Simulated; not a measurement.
# Hf2O4, B3LYP: a self-consistent calculation at fixed positions

Program: an electronic-structure code (development build), plane waves with its own PAW datasets. The cell is strained, with displaced atoms. It was generated, and needn't be a real material.

## Input

Lengths are in Å, energies in eV and positions fractional. Keys for the starting density, mixing and convergence are left out.

```yaml
crystal:
  lattice:
    - [-2.52905, 0.01602, 2.562018]
    - [2.524056, -0.025731, 2.557025]
    - [-0.041751, 5.075623, -0.009711]
  atoms:
    - { symbol: Hf, position: [0.997686, 0.951529, 0.030208] }
    - { symbol: Hf, position: [0.523448, 0.5057, 0.518125] }
    - { symbol: O, position: [0.017217, 0.485937, 0.263396] }
    - { symbol: O, position: [0.480052, 0.00036, 0.738159] }
    - { symbol: O, position: [0.999556, 0.447783, 0.75919] }
    - { symbol: O, position: [0.452968, 0.01287, 0.263981] }
kpoints:
  mp_grid: { grid: [3, 3, 2], shift: [0, 0, 0] }
magnetization:
  spin_polarized: false
scf:
  occupations: { method: fermi_dirac }
hamiltonian:
  pseudopotentials: { kind: paw }
  xc: b3lyp
basis:
  ecutwfc: 420
```

## Result

The hybrid ran on the mesh above. Its free energy and density were then corrected to a 5×5×4 mesh, by adding the change that a BLYP run showed between the two meshes.

- Free energy: -33755.8609 eV per cell, -5625.9768 eV per atom (its zero depends on the PAW datasets)
- Valence electrons: 76
- k-points at the start of the run: 10
- Spin: not polarised

Electrons near each atom are the smooth valence density's integral over a sphere (radii in Å: Hf 1.40, O 0.95). The spheres may overlap, only waves up to 11 Å⁻¹ are summed, and the values aren't ionic charges.

| Atom | Electrons |
|---|---|
| Hf 1 | 24.06 |
| Hf 2 | 24.15 |
| O 3 | 5.89 |
| O 4 | 5.86 |
| O 5 | 5.85 |
| O 6 | 5.88 |

Long-wave Fourier components of the smooth valence density, as its integral over the cell times exp(-iG·r), in electrons:

| h k l | d, Å | Re | Im |
|---|---|---|---|
| 0 0 1 | 5.075 | -1.31 | -1.58 |
| 1 0 0 | 3.600 | 0.43 | 0.47 |
| 0 1 0 | 3.592 | -0.60 | 3.95 |
| 0 1 -1 | 2.952 | 30.9 | 9.19 |
| 1 0 1 | 2.949 | 32.8 | -7.31 |
| 1 0 -1 | 2.924 | 35.6 | 3.22 |
| 0 1 1 | 2.912 | 33.8 | -0.37 |
| 1 1 0 | 2.559 | 13.8 | -0.61 |
| 0 0 2 | 2.538 | 13.1 | -7.93 |
| 1 -1 0 | 2.526 | 14.2 | -6.03 |
| 1 1 -1 | 2.289 | -2.03 | 7.75 |
| 1 1 1 | 2.282 | 2.09 | 6.12 |
| 1 -1 1 | 2.277 | -1.93 | -3.27 |
| 1 -1 -1 | 2.247 | 1.90 | -1.17 |

This state isn't known to be the ground state.
